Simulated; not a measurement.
# PdI2Cs2Br4, PBEsol: a self-consistent calculation at fixed positions

Program: an electronic-structure code (development build), plane waves with its own PAW datasets. The cell matches entry 1535198 of the Crystallography Open Database, at 1.012 times its volume per atom.

## Input

Lengths are in Å, energies in eV and positions fractional. Keys for the starting density, mixing and convergence are left out.

```yaml
crystal:
  lattice:
    - [-4.262435, 4.262435, 4.561522]
    - [4.262435, -4.262435, 4.561522]
    - [4.262435, 4.262435, -4.561522]
  atoms:
    - { symbol: Pd, position: [0.0, 0.0, 0.0] }
    - { symbol: I, position: [0.34815, 0.34815, 0.0] }
    - { symbol: I, position: [0.65185, 0.65185, 0.0] }
    - { symbol: Cs, position: [0.75, 0.25, 0.5] }
    - { symbol: Cs, position: [0.25, 0.75, 0.5] }
    - { symbol: Br, position: [0.20356, 0.20356, 0.40712] }
    - { symbol: Br, position: [0.20356, 0.79644, 0.0] }
    - { symbol: Br, position: [0.79644, 0.79644, 0.59288] }
    - { symbol: Br, position: [0.79644, 0.20356, 0.0] }
kpoints:
  mp_grid: { grid: [3, 3, 3], shift: [0.0, 0.0, 0.0] }
magnetization:
  spin_polarized: false
scf:
  occupations: { method: fermi_dirac, width: 0.0309 }
  lower_state_search: "off"
hamiltonian:
  pseudopotentials: { kind: paw }
  xc: pbesol
basis:
  ecutwfc: 420
```

## Result

- Free energy: -43897.3241 eV per cell, -4877.4805 eV per atom (its zero depends on the PAW datasets)
- Energy extrapolated to zero smearing: -43897.3241 eV per cell
- Valence electrons: 98
- k-points at the start of the run: 6
- Spin: not polarised

Electrons near each atom are the smooth valence density's integral over a sphere (radii in Å: Pd 1.40, I 1.40, Cs 1.40, Br 1.40). The spheres may overlap, only waves up to 11 Å⁻¹ are summed, and the values aren't ionic charges.

| Atom | Electrons |
|---|---|
| Pd 1 | 17.31 |
| I 2 | 15.01 |
| I 3 | 15.01 |
| Cs 4 | 6.67 |
| Cs 5 | 6.67 |
| Br 6 | 6.07 |
| Br 7 | 6.07 |
| Br 8 | 6.07 |
| Br 9 | 6.07 |

Long-wave Fourier components of the smooth valence density, as its integral over the cell times exp(-iG·r), in electrons:

| h k l | d, Å | Re | Im |
|---|---|---|---|
| 0 1 0 | 6.229 | 5.57 | 0.00 |
| 0 1 -1 | 6.229 | 5.57 | 0.00 |
| 1 0 0 | 6.229 | 5.57 | 0.00 |
| 1 0 -1 | 6.229 | 5.57 | 0.00 |
| 0 0 1 | 6.028 | 34.0 | 0.00 |
| 1 -1 0 | 6.028 | 34.0 | 0.00 |
| 1 1 -1 | 4.561 | 14.2 | 0.00 |
| 1 -1 1 | 4.262 | 34.4 | 0.00 |
| 1 -1 -1 | 4.262 | 34.4 | 0.00 |
| 2 0 -1 | 3.637 | 14.9 | 0.00 |
| 0 2 -1 | 3.637 | 14.9 | 0.00 |
| 1 1 0 | 3.637 | 14.9 | 0.00 |
| 1 1 -2 | 3.637 | 14.9 | 0.00 |
| 0 1 1 | 3.518 | -3.86 | 0.00 |

This state isn't known to be the ground state.
